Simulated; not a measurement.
# Mg2C2O6, r2SCAN: a self-consistent calculation at fixed positions

Program: an electronic-structure code (development build), plane waves with its own PAW datasets. The cell matches entry 9000975 of the Crystallography Open Database, at 0.974 times its volume per atom.

## Input

Lengths are in Å, energies in eV and positions fractional. Keys for the starting density, mixing and convergence are left out.

```yaml
crystal:
  lattice:
    - [2.30497562, 1.33077891, 5.01840283]
    - [-2.30497562, 1.33077891, 5.01840283]
    - [0.0, -2.66155783, 5.01840283]
  atoms:
    - { symbol: Mg, position: [0.0, 0.0, 0.0] }
    - { symbol: Mg, position: [0.5, 0.5, 0.5] }
    - { symbol: C, position: [0.25, 0.25, 0.25] }
    - { symbol: C, position: [0.75, 0.75, 0.75] }
    - { symbol: O, position: [0.5264, 0.9736, 0.25] }
    - { symbol: O, position: [0.25, 0.5264, 0.9736] }
    - { symbol: O, position: [0.9736, 0.25, 0.5264] }
    - { symbol: O, position: [0.4736, 0.0264, 0.75] }
    - { symbol: O, position: [0.75, 0.4736, 0.0264] }
    - { symbol: O, position: [0.0264, 0.75, 0.4736] }
kpoints:
  mp_grid: { grid: [5, 5, 5], shift: [0.0, 0.0, 0.0] }
magnetization:
  spin_polarized: false
scf:
  occupations: { method: cold, width: 0.1096 }
  lower_state_search: "off"
hamiltonian:
  pseudopotentials: { kind: paw }
  xc: r2scan
basis:
  ecutwfc: 500
```

## Result

- Free energy: -7774.1299 eV per cell, -777.4130 eV per atom (its zero depends on the PAW datasets)
- Energy extrapolated to zero smearing: -7774.1299 eV per cell
- Valence electrons: 64
- k-points at the start of the run: 19
- Spin: not polarised

Electrons near each atom are the smooth valence density's integral over a sphere (radii in Å: Mg 1.40, C 1.06, O 0.95). The spheres may overlap, only waves up to 11 Å⁻¹ are summed, and the values aren't ionic charges.

| Atom | Electrons |
|---|---|
| Mg 1 | 9.45 |
| Mg 2 | 9.45 |
| C 3 | 6.10 |
| C 4 | 6.10 |
| O 5 | 6.07 |
| O 6 | 6.07 |
| O 7 | 6.07 |
| O 8 | 6.07 |
| O 9 | 6.07 |
| O 10 | 6.07 |

Long-wave Fourier components of the smooth valence density, as its integral over the cell times exp(-iG·r), in electrons:

| h k l | d, Å | Re | Im |
|---|---|---|---|
| 1 0 1 | 3.527 | 3.93 | 0.00 |
| 0 1 1 | 3.527 | 3.93 | 0.00 |
| 1 1 0 | 3.527 | 3.93 | 0.00 |
| 1 1 2 | 2.739 | 22.8 | 0.00 |
| 2 1 1 | 2.739 | 22.8 | 0.00 |
| 1 2 1 | 2.739 | 22.8 | 0.00 |
| 2 2 2 | 2.509 | -13.9 | 0.00 |
| 1 0 -1 | 2.305 | 5.95 | 0.00 |
| 1 -1 0 | 2.305 | 5.95 | 0.00 |
| 0 1 -1 | 2.305 | 5.95 | 0.00 |
| 2 0 1 | 2.095 | -15.0 | 0.00 |
| 0 1 2 | 2.095 | -15.0 | 0.00 |
| 0 2 1 | 2.095 | 15.0 | 0.00 |
| 1 0 2 | 2.095 | 15.0 | 0.00 |

This state isn't known to be the ground state.
